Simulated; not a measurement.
# PbVO3, a composed functional: a self-consistent calculation at fixed positions

Program: an electronic-structure code (development build), plane waves with its own PAW datasets. The cell is strained, with displaced atoms. It was generated, and needn't be a real material.

## Input

Lengths are in Å, energies in eV and positions fractional. Keys for the starting density, mixing and convergence are left out.

```yaml
crystal:
  lattice:
    - [3.773843, 0.000196, 0.068856]
    - [0.000196, 3.948923, 0.04656]
    - [0.084183, 0.056924, 4.433731]
  atoms:
    - { symbol: Pb, position: [0.990183, 0.995136, 0.999155] }
    - { symbol: V, position: [0.503773, 0.479293, 0.591613] }
    - { symbol: O, position: [0.505541, 0.491927, 0.178157] }
    - { symbol: O, position: [0.524892, 0.018262, 0.691232] }
    - { symbol: O, position: [0.984576, 0.491726, 0.682021] }
kpoints:
  mp_grid: { grid: [4, 3, 3], shift: [0, 0, 0] }
magnetization:
  spin_polarized: false
scf:
  occupations: { method: fermi_dirac, width: 0.0111 }
hamiltonian:
  pseudopotentials: { kind: paw }
  xc:
    exchange: pbe
    correlation: pbe
    exx: { coeff: 0.197, omega: 0.314 }
basis:
  ecutwfc: 420
```

## Result

The hybrid ran on the mesh above. Its free energy and density were then corrected to a 5×5×4 mesh, by adding the change that a PBE run showed between the two meshes.

- Free energy: -16523.1441 eV per cell, -3304.6288 eV per atom (its zero depends on the PAW datasets)
- Valence electrons: 45
- k-points at the start of the run: 19
- Spin: not polarised

Electrons near each atom are the smooth valence density's integral over a sphere (radii in Å: Pb 1.40, V 1.40, O 0.95). The spheres may overlap, only waves up to 11 Å⁻¹ are summed, and the values aren't ionic charges.

| Atom | Electrons |
|---|---|
| Pb 1 | 11.93 |
| V 2 | 13.07 |
| O 3 | 5.62 |
| O 4 | 5.75 |
| O 5 | 5.75 |

Long-wave Fourier components of the smooth valence density, as the integral over the cell of the density times exp(-iG·r), in electrons:

| h k l | d, Å | Re | Im |
|---|---|---|---|
| 0 0 1 | 4.431 | -0.27 | 10.5 |
| 0 1 0 | 3.948 | -5.23 | -2.09 |
| 1 0 0 | 3.772 | -5.26 | 2.23 |
| 0 1 1 | 2.984 | 13.6 | 1.06 |
| 1 0 1 | 2.926 | 10.9 | -0.53 |
| 0 1 -1 | 2.912 | 11.2 | 1.53 |
| 1 0 -1 | 2.821 | 12.5 | 0.33 |
| 1 -1 0 | 2.728 | 9.94 | -1.39 |
| 1 1 0 | 2.726 | 10.2 | 2.01 |
| 1 1 1 | 2.369 | 3.63 | -6.64 |
| 1 -1 1 | 2.333 | 4.71 | -5.59 |
| 1 -1 -1 | 2.313 | 4.04 | 7.32 |
| 1 1 -1 | 2.278 | 4.88 | 5.94 |
| 0 0 2 | 2.215 | 0.73 | -13.5 |

This state isn't known to be the ground state.
